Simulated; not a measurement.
# LuPt2, r2SCAN: a self-consistent calculation at fixed positions

Program: an electronic-structure code (development build), plane waves with its own PAW datasets. The cell is a known structure type with other elements put in, at an estimated volume. It was generated, and needn't be a real material.

## Input

Lengths are in Å, energies in eV and positions fractional. Keys for the starting density, mixing and convergence are left out.

```yaml
crystal:
  lattice:
    - [0.0, 2.897301, 2.897301]
    - [2.897301, 0.0, 2.897301]
    - [2.897301, 2.897301, 0.0]
  atoms:
    - { symbol: Lu, position: [0.0, 0.0, 0.0] }
    - { symbol: Pt, position: [0.25, 0.25, 0.25] }
    - { symbol: Pt, position: [0.75, 0.75, 0.75] }
kpoints:
  mp_grid: { grid: [5, 5, 5], shift: [0.0, 0.0, 0.0] }
magnetization:
  spin_polarized: false
scf:
  occupations: { method: gaussian, width: 0.0112 }
  lower_state_search: "off"
hamiltonian:
  pseudopotentials: { kind: paw }
  xc: r2scan
basis:
  ecutwfc: 500
```

## Result

- Free energy: -39817.4202 eV per cell, -13272.4734 eV per atom (its zero depends on the PAW datasets)
- Energy extrapolated to zero smearing: -39817.4200 eV per cell
- Valence electrons: 61
- k-points at the start of the run: 10
- Spin: not polarised

Electrons near each atom are the smooth valence density's integral over a sphere (radii in Å: Lu 1.40, Pt 1.40). The spheres may overlap, only waves up to 11 Å⁻¹ are summed, and the values aren't ionic charges.

| Atom | Electrons |
|---|---|
| Lu 1 | 24.04 |
| Pt 2 | 17.44 |
| Pt 3 | 17.44 |

Long-wave Fourier components of the smooth valence density, as its integral over the cell times exp(-iG·r), in electrons:

| h k l | d, Å | Re | Im |
|---|---|---|---|
| 0 0 1 | 3.345 | 18.3 | 0.00 |
| 0 1 0 | 3.345 | 18.3 | 0.00 |
| 1 0 0 | 3.345 | 18.3 | 0.00 |
| 1 1 1 | 3.345 | 18.3 | 0.00 |
| 0 1 1 | 2.897 | -4.15 | 0.00 |
| 1 0 1 | 2.897 | -4.15 | 0.00 |
| 1 1 0 | 2.897 | -4.15 | 0.00 |
| 0 1 -1 | 2.049 | 26.2 | 0.00 |
| 1 0 -1 | 2.049 | 26.2 | 0.00 |
| 1 1 2 | 2.049 | 26.2 | 0.00 |
| 1 2 1 | 2.049 | 26.2 | 0.00 |
| 1 -1 0 | 2.049 | 26.2 | 0.00 |
| 2 1 1 | 2.049 | 26.2 | 0.00 |
| 0 1 2 | 1.747 | 10.6 | 0.00 |

This state isn't known to be the ground state.
